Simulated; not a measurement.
# Ba2K2O6B2, r2SCAN: a self-consistent calculation at fixed positions

Program: an electronic-structure code (development build), plane waves with its own PAW datasets. The cell is a known structure type with other elements put in, then strained and with its atoms displaced. It was generated, and needn't be a real material.

## Input

Lengths are in Å, energies in eV and positions fractional. Keys for the starting density, mixing and convergence are left out.

```yaml
crystal:
  lattice:
    - [5.15699, 3.007422, 0.011063]
    - [5.240988, -3.151944, -0.019548]
    - [1.039267, -0.048002, -6.483264]
  atoms:
    - { symbol: Ba, position: [0.663386, 0.654395, 0.245608] }
    - { symbol: Ba, position: [0.307336, 0.345726, 0.741826] }
    - { symbol: K, position: [0.981078, 0.022903, 0.961955] }
    - { symbol: K, position: [0.002232, 0.994979, 0.494194] }
    - { symbol: O, position: [0.775816, 0.792631, 0.829673] }
    - { symbol: O, position: [0.18278, 0.210651, 0.188126] }
    - { symbol: O, position: [0.813177, 0.373809, 0.750366] }
    - { symbol: O, position: [0.640147, 0.156264, 0.29138] }
    - { symbol: O, position: [0.178956, 0.603124, 0.273626] }
    - { symbol: O, position: [0.428264, 0.80708, 0.676925] }
    - { symbol: B, position: [0.644277, 0.638821, 0.760248] }
    - { symbol: B, position: [0.32032, 0.339431, 0.251781] }
kpoints:
  mp_grid: { grid: [4, 4, 3], shift: [0.5, 0.5, 0.5] }
magnetization:
  spin_polarized: false
scf:
  occupations: { method: fermi_dirac }
  lower_state_search: "off"
hamiltonian:
  pseudopotentials: { kind: paw }
  xc: r2scan
basis:
  ecutwfc: 500
```

## Result

- Free energy: -18751.3665 eV per cell, -1562.6139 eV per atom (its zero depends on the PAW datasets)
- Energy extrapolated to zero smearing: -18751.3665 eV per cell
- Valence electrons: 80
- k-points at the start of the run: 24
- Spin: not polarised

Electrons near each atom are the smooth valence density's integral over a sphere (radii in Å: Ba 1.40, K 1.40, O 0.95, B 1.15). The spheres may overlap, only waves up to 11 Å⁻¹ are summed, and the values aren't ionic charges.

| Atom | Electrons |
|---|---|
| Ba 1 | 7.29 |
| Ba 2 | 7.27 |
| K 3 | 8.00 |
| K 4 | 7.94 |
| O 5 | 5.67 |
| O 6 | 5.72 |
| O 7 | 5.80 |
| O 8 | 5.60 |
| O 9 | 5.76 |
| O 10 | 5.87 |
| B 11 | 4.58 |
| B 12 | 3.78 |

Long-wave Fourier components of the smooth valence density, as its integral over the cell times exp(-iG·r), in electrons:

| h k l | d, Å | Re | Im |
|---|---|---|---|
| 0 0 1 | 6.482 | -0.16 | 0.83 |
| 0 1 0 | 5.341 | 3.98 | -0.98 |
| 1 0 0 | 5.221 | 5.57 | 2.58 |
| 1 1 0 | 5.131 | 2.12 | -1.91 |
| 1 1 1 | 4.376 | 3.55 | -0.15 |
| 0 1 1 | 4.320 | -4.76 | -1.30 |
| 1 0 1 | 4.218 | -2.41 | 2.15 |
| 0 1 -1 | 3.949 | 5.02 | -2.06 |
| 1 0 -1 | 3.930 | 10.2 | 3.30 |
| 1 1 -1 | 3.744 | -13.6 | -1.15 |
| 0 0 2 | 3.241 | -22.7 | 3.12 |
| 1 -1 0 | 3.079 | 12.1 | 6.29 |
| 1 2 0 | 3.023 | 13.6 | -1.37 |
| 1 1 2 | 2.961 | 3.92 | 2.86 |

This state isn't known to be the ground state.
